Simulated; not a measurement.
# Lu2P2O8, RPBE: a self-consistent calculation at fixed positions

Program: an electronic-structure code (development build), plane waves with its own PAW datasets. The cell is disordered. It was generated, and needn't be a real material.

## Input

Lengths are in Å, energies in eV and positions fractional. Keys for the starting density, mixing and convergence are left out.

```yaml
crystal:
  lattice:
    - [5.987061, 0.832104, 0.389415]
    - [0.18373, 5.414988, -0.426857]
    - [-1.187846, 0.102372, 4.753185]
  atoms:
    - { symbol: Lu, position: [0.480828, 0.079249, 0.23717] }
    - { symbol: Lu, position: [0.849892, 0.514499, 0.275974] }
    - { symbol: P, position: [0.289587, 0.609515, 0.158305] }
    - { symbol: P, position: [0.029231, 0.981222, 0.289097] }
    - { symbol: O, position: [0.849656, 0.144558, 0.606837] }
    - { symbol: O, position: [0.063872, 0.202444, 0.927026] }
    - { symbol: O, position: [0.747904, 0.925154, 0.806989] }
    - { symbol: O, position: [0.311754, 0.748304, 0.770559] }
    - { symbol: O, position: [0.647782, 0.621319, 0.757274] }
    - { symbol: O, position: [0.648984, 0.265505, 0.841402] }
    - { symbol: O, position: [0.185686, 0.222937, 0.593835] }
    - { symbol: O, position: [0.398593, 0.434429, 0.624627] }
kpoints:
  mp_grid: { grid: [3, 4, 4], shift: [0.0, 0.0, 0.0] }
magnetization:
  spin_polarized: false
scf:
  occupations: { method: tetrahedron }
  lower_state_search: "off"
hamiltonian:
  pseudopotentials: { kind: paw }
  xc: rpbe
basis:
  ecutwfc: 420
```

## Result

- Free energy: -35537.3347 eV per cell, -2961.4446 eV per atom (its zero depends on the PAW datasets)
- Valence electrons: 108
- k-points at the start of the run: 26
- Spin: not polarised

Electrons near each atom are the smooth valence density's integral over a sphere (radii in Å: Lu 1.40, P 1.39, O 0.95). The spheres may overlap, only waves up to 11 Å⁻¹ are summed, and the values aren't ionic charges.

| Atom | Electrons |
|---|---|
| Lu 1 | 22.62 |
| Lu 2 | 22.63 |
| P 3 | 4.30 |
| P 4 | 4.38 |
| O 5 | 5.44 |
| O 6 | 5.38 |
| O 7 | 5.36 |
| O 8 | 5.35 |
| O 9 | 5.36 |
| O 10 | 5.39 |
| O 11 | 5.41 |
| O 12 | 5.33 |

Long-wave Fourier components of the smooth valence density, as its integral over the cell times exp(-iG·r), in electrons:

| h k l | d, Å | Re | Im |
|---|---|---|---|
| 1 0 0 | 5.891 | -8.76 | 14.0 |
| 0 1 0 | 5.357 | -0.54 | -16.4 |
| 0 0 1 | 4.822 | -2.43 | -15.1 |
| 1 1 0 | 4.314 | -17.7 | -9.44 |
| 1 0 -1 | 4.079 | -9.54 | -0.36 |
| 1 -1 0 | 3.686 | -13.8 | -13.1 |
| 0 1 -1 | 3.650 | 8.81 | 1.52 |
| 0 1 1 | 3.522 | 1.62 | 4.05 |
| 1 1 -1 | 3.487 | 5.34 | -31.9 |
| 1 0 1 | 3.460 | 3.10 | 1.54 |
| 1 -1 -1 | 3.048 | 26.2 | -26.2 |
| 1 1 1 | 2.998 | -4.30 | 31.4 |
| 2 0 0 | 2.945 | 1.38 | 17.0 |
| 1 -1 1 | 2.822 | -34.3 | 26.5 |

This state isn't known to be the ground state.
